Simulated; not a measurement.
# TmTe3, PBE0: a self-consistent calculation at fixed positions

Program: an electronic-structure code (development build), plane waves with its own PAW datasets. The cell is a known structure type with other elements put in, at an estimated volume. It was generated, and needn't be a real material.

## Input

Lengths are in Å, energies in eV and positions fractional. Keys for the starting density, mixing and convergence are left out.

```yaml
crystal:
  lattice:
    - [5.02949103, 0.0, 0.0]
    - [0.0, 5.02949103, 0.0]
    - [0.0, 0.0, 5.02949103]
  atoms:
    - { symbol: Tm, position: [0.0, 0.0, 0.0], spin: 2.0 }
    - { symbol: Te, position: [0.0, 0.5, 0.5], spin: 0.0 }
    - { symbol: Te, position: [0.5, 0.0, 0.5], spin: 0.0 }
    - { symbol: Te, position: [0.5, 0.5, 0.0], spin: 0.0 }
kpoints:
  mp_grid: { grid: [2, 2, 2], shift: [0, 0, 0] }
magnetization:
  spin_polarized: true
scf:
  occupations: { method: fermi_dirac }
hamiltonian:
  pseudopotentials: { kind: paw }
  xc: pbe0
basis:
  ecutwfc: 420
```

## Result

The hybrid ran on the mesh above. Its free energy and density were then corrected to a 4×4×4 mesh, by adding the change that a PBE run showed between the two meshes.

- Free energy: -33860.7758 eV per cell, -8465.1939 eV per atom (its zero depends on the PAW datasets)
- Valence electrons: 71
- Spin: collinear
- Total spin moment of the cell: about 1.5 μB

Electrons near each atom are the smooth valence density's integral over a sphere (radii in Å: Tm 1.40, Te 1.40). The spheres may overlap, only waves up to 11 Å⁻¹ are summed, and the values aren't ionic charges. The spin moments are the program's own, from other spheres that don't overlap.

| Atom | Electrons | Spin moment, μB |
|---|---|---|
| Tm 1 | 20.78 | 1.02 |
| Te 2 | 13.97 | 0.07 |
| Te 3 | 13.95 | 0.17 |
| Te 4 | 13.95 | 0.17 |

Long-wave Fourier components of the smooth valence density, as its integral over the cell times exp(-iG·r), in electrons:

| h k l | d, Å | Re | Im |
|---|---|---|---|
| 0 0 1 | 5.029 | 6.55 | 0.00 |
| 0 1 0 | 5.029 | 6.55 | 0.00 |
| 1 0 0 | 5.029 | 6.59 | 0.00 |
| 0 1 1 | 3.556 | 6.48 | 0.00 |
| 0 1 -1 | 3.556 | 6.48 | 0.00 |
| 1 0 1 | 3.556 | 6.45 | 0.00 |
| 1 0 -1 | 3.556 | 6.45 | 0.00 |
| 1 1 0 | 3.556 | 6.46 | 0.00 |
| 1 -1 0 | 3.556 | 6.46 | 0.00 |
| 1 1 1 | 2.904 | 42.8 | 0.00 |
| 1 1 -1 | 2.904 | 42.8 | 0.00 |
| 1 -1 1 | 2.904 | 42.8 | 0.00 |
| 1 -1 -1 | 2.904 | 42.8 | 0.00 |
| 0 0 2 | 2.515 | 37.9 | 0.00 |

This state isn't known to be the ground state. A hybrid can settle in a wrong state on a partly filled d or f shell, so these values are doubtful.
